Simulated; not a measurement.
# O3CrCe, B3LYP: a self-consistent calculation at fixed positions

Program: an electronic-structure code (development build), plane waves with its own PAW datasets. The cell matches entry 4124862 of the Crystallography Open Database, at 0.999 times its volume per atom.

## Input

Lengths are in Å, energies in eV and positions fractional. Keys for the starting density, mixing and convergence are left out.

```yaml
crystal:
  lattice:
    - [3.888427, 0.0, 0.0]
    - [0.0, 3.888427, 0.0]
    - [0.0, 0.0, 3.888427]
  atoms:
    - { symbol: O, position: [0.5, 0.5, 0.0] }
    - { symbol: O, position: [0.0, 0.5, 0.5] }
    - { symbol: O, position: [0.5, 0.0, 0.5] }
    - { symbol: Cr, position: [0.5, 0.5, 0.5], spin: 3.0 }
    - { symbol: Ce, position: [0.0, 0.0, 0.0], spin: 1.0 }
kpoints:
  mp_grid: { grid: [5, 5, 5], shift: [0, 0, 0] }
magnetization:
  spin_polarized: true
scf:
  occupations: { method: fermi_dirac }
hamiltonian:
  pseudopotentials: { kind: paw }
  xc: b3lyp
basis:
  ecutwfc: 420
```

## Result

- Free energy: -11688.9782 eV per cell, -2337.7956 eV per atom (its zero depends on the PAW datasets)
- Energy extrapolated to zero smearing: -11688.9782 eV per cell
- Valence electrons: 44
- k-points at the start of the run: 10
- Spin: collinear
- Total spin moment of the cell: about 4.0 μB

Electrons near each atom are the smooth valence density's integral over a sphere (radii in Å: O 0.95, Cr 1.40, Ce 1.40). The spheres may overlap, only waves up to 11 Å⁻¹ are summed, and the values aren't ionic charges. The spin moments are the program's own, from other spheres that don't overlap.

| Atom | Electrons | Spin moment, μB |
|---|---|---|
| O 1 | 5.79 | 0.04 |
| O 2 | 5.79 | 0.04 |
| O 3 | 5.79 | 0.04 |
| Cr 4 | 14.46 | 2.35 |
| Ce 5 | 9.12 | 0.99 |

Long-wave Fourier components of the smooth valence density, as the integral over the cell of the density times exp(-iG·r), in electrons:

| h k l | d, Å | Re | Im |
|---|---|---|---|
| 0 0 1 | 3.888 | -9.38 | 0.00 |
| 0 1 0 | 3.888 | -9.38 | 0.00 |
| 1 0 0 | 3.888 | -9.38 | 0.00 |
| 0 1 1 | 2.749 | 8.37 | 0.00 |
| 0 1 -1 | 2.749 | 8.36 | 0.00 |
| 1 0 1 | 2.749 | 8.37 | 0.00 |
| 1 0 -1 | 2.749 | 8.36 | 0.00 |
| 1 1 0 | 2.749 | 8.36 | 0.00 |
| 1 -1 0 | 2.749 | 8.37 | 0.00 |
| 1 1 1 | 2.245 | 5.63 | 0.00 |
| 1 1 -1 | 2.245 | 5.66 | 0.00 |
| 1 -1 1 | 2.245 | 5.63 | 0.00 |
| 1 -1 -1 | 2.245 | 5.63 | 0.00 |
| 0 0 2 | 1.944 | 16.6 | 0.00 |

This state isn't known to be the ground state. A hybrid can settle in a wrong state on a partly filled d or f shell, so these values are doubtful.
